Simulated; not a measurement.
# PdMn3N, LDA +U with spin-orbit coupling: a self-consistent calculation at fixed positions

Program: an electronic-structure code (development build), plane waves with its own PAW datasets. The cell is strained, with displaced atoms. It was generated, and needn't be a real material.

## Input

Lengths are in Å, energies in eV and positions fractional. Keys for the starting density, mixing and convergence are left out.

```yaml
crystal:
  lattice:
    - [4.052911, 0.040762, -0.003883]
    - [0.040762, 4.050082, 0.001817]
    - [-0.003883, 0.001817, 4.115486]
  atoms:
    - { symbol: Pd, position: [0.992106, 0.005602, 0.005244], spin: 1, spin_axis: [0.99995, 0.01006, -0.00096] }
    - { symbol: Mn, position: [0.000764, 0.48785, 0.502163], spin: 4.5, spin_axis: [0.99995, 0.01006, -0.00096] }
    - { symbol: Mn, position: [0.515601, 0.003538, 0.500196], spin: 4.5, spin_axis: [0.99995, 0.01006, -0.00096] }
    - { symbol: Mn, position: [0.495729, 0.496345, 0.000288], spin: 4.5, spin_axis: [0.99995, 0.01006, -0.00096] }
    - { symbol: "N", position: [0.501999, 0.501965, 0.508562] }
kpoints:
  mp_grid: { grid: [5, 5, 5], shift: [0.0, 0.0, 0.5] }
magnetization:
  noncollinear: true
  spin_orbit: true
scf:
  occupations: { method: fermi_dirac }
hamiltonian:
  pseudopotentials: { kind: paw_fr }
  xc: lda
  hubbard:
    projectors: all-electron-ortho-atomic
    sites:
      - { species: Mn, l: d, u_eff: 3.36 }
      - { species: Pd, l: d, u_eff: 2.77 }
basis:
  ecutwfc: 420
```

## Result

- Free energy: -18739.4624 eV per cell, -3747.8925 eV per atom (its zero depends on the PAW datasets)
- Energy extrapolated to zero smearing: -18739.4367 eV per cell
- Valence electrons: 68
- k-points at the start of the run: 125
- Spin: spinor wavefunctions
- Total spin moment of the cell: about (0.2, 0.3, 0.1) μB

Electrons near each atom are the smooth valence density's integral over a sphere (radii in Å: Pd 1.40, Mn 1.40, N 1.02). The spheres may overlap, only waves up to 11 Å⁻¹ are summed, and the values aren't ionic charges. The spin moments are the program's own, under a smooth weight round each atom that overlaps its neighbours', so an atom can show some of a neighbour's spin and they needn't add up to the total.

| Atom | Electrons | Spin moment (x, y, z), μB |
|---|---|---|
| Pd 1 | 17.37 | 0.00, 0.00, 0.00 |
| Mn 2 | 14.47 | -3.68, 0.68, -0.07 |
| Mn 3 | 14.48 | 1.60, -3.23, -0.97 |
| Mn 4 | 14.41 | 2.27, 2.79, 1.14 |
| N 5 | 5.04 | 0.00, -0.01, 0.00 |

Eigenvalues of the Hubbard occupation matrices (spin and orbital together):

- Pd 1 4d: 0.94 0.95 0.95 0.95 0.96 0.97 0.97 0.97 0.97 0.98
- Mn 2 3d: 0.06 0.08 0.09 0.11 0.30 0.89 0.98 0.98 0.98 0.99
- Mn 3 3d: 0.06 0.08 0.09 0.11 0.30 0.89 0.98 0.98 0.98 0.99
- Mn 4 3d: 0.06 0.08 0.08 0.12 0.29 0.90 0.98 0.98 0.98 0.99

Long-wave Fourier components of the smooth valence density, as its integral over the cell times exp(-iG·r), in electrons:

| h k l | d, Å | Re | Im |
|---|---|---|---|
| 0 0 1 | 4.115 | -1.89 | -0.09 |
| 1 0 0 | 4.052 | -1.84 | 1.55 |
| 0 1 0 | 4.050 | -1.86 | -1.91 |
| 1 1 0 | 2.894 | 4.63 | 1.07 |
| 1 0 -1 | 2.890 | 4.46 | -0.28 |
| 0 1 1 | 2.888 | 4.49 | -0.34 |
| 0 1 -1 | 2.885 | 4.50 | 0.98 |
| 1 0 1 | 2.885 | 4.48 | -1.10 |
| 1 -1 0 | 2.836 | 4.44 | 2.56 |
| 1 1 -1 | 2.368 | 32.6 | 0.51 |
| 1 1 1 | 2.366 | 32.7 | -0.09 |
| 1 -1 -1 | 2.337 | 32.3 | -0.25 |
| 1 -1 1 | 2.333 | 32.3 | -0.84 |
| 0 0 2 | 2.058 | 33.1 | -1.00 |

This state isn't known to be the ground state.
